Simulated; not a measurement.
# ScCo3B2, r2SCAN: a self-consistent calculation at fixed positions

Program: an electronic-structure code (development build), plane waves with its own PAW datasets. The cell is strained, with displaced atoms. It was generated, and needn't be a real material.

## Input

Lengths are in Å, energies in eV and positions fractional. Keys for the starting density, mixing and convergence are left out.

```yaml
crystal:
  lattice:
    - [4.857714, -0.036566, -0.00465]
    - [-2.460524, 4.218146, -0.038717]
    - [-0.002831, -0.028857, 2.962592]
  atoms:
    - { symbol: Sc, position: [0.069778, 0.014867, 0.977027] }
    - { symbol: Co, position: [0.449974, 0.970329, 0.495341] }
    - { symbol: Co, position: [0.564779, 0.567845, 0.577388] }
    - { symbol: Co, position: [0.039765, 0.514764, 0.44489] }
    - { symbol: B, position: [0.33552, 0.650505, 0.00292] }
    - { symbol: B, position: [0.632014, 0.302299, 0.024749] }
kpoints:
  mp_grid: { grid: [4, 4, 6], shift: [0.0, 0.0, 0.5] }
magnetization:
  spin_polarized: false
scf:
  occupations: { method: fermi_dirac }
  lower_state_search: "off"
hamiltonian:
  pseudopotentials: { kind: paw }
  xc: r2scan
basis:
  ecutwfc: 500
```

## Result

- Free energy: -17849.0110 eV per cell, -2974.8352 eV per atom (its zero depends on the PAW datasets)
- Energy extrapolated to zero smearing: -17848.9602 eV per cell
- Valence electrons: 68
- k-points at the start of the run: 48
- Spin: not polarised

Electrons near each atom are the smooth valence density's integral over a sphere (radii in Å: Sc 1.40, Co 1.39, B 1.15). The spheres may overlap, only waves up to 11 Å⁻¹ are summed, and the values aren't ionic charges.

| Atom | Electrons |
|---|---|
| Sc 1 | 9.88 |
| Co 2 | 17.91 |
| Co 3 | 17.57 |
| Co 4 | 17.72 |
| B 5 | 3.58 |
| B 6 | 3.02 |

Long-wave Fourier components of the smooth valence density, as its integral over the cell times exp(-iG·r), in electrons:

| h k l | d, Å | Re | Im |
|---|---|---|---|
| 1 -1 0 | 4.232 | -8.42 | -1.96 |
| 0 1 0 | 4.199 | -7.20 | 9.00 |
| 1 0 0 | 4.177 | -8.15 | -6.04 |
| 0 0 1 | 2.962 | -26.6 | 1.90 |
| 0 1 -1 | 2.443 | 14.5 | -7.22 |
| 1 -2 0 | 2.441 | -3.33 | -6.60 |
| 1 -1 1 | 2.436 | 16.2 | 8.11 |
| 1 0 -1 | 2.430 | 15.7 | 7.29 |
| 2 -1 0 | 2.429 | -5.15 | 9.91 |
| 1 -1 -1 | 2.418 | 14.9 | -12.2 |
| 1 1 0 | 2.410 | -6.62 | -11.9 |
| 1 0 1 | 2.403 | 10.2 | -7.50 |
| 0 1 1 | 2.398 | 10.7 | -8.13 |
| 2 -2 0 | 2.116 | 31.7 | -2.92 |

This state isn't known to be the ground state.
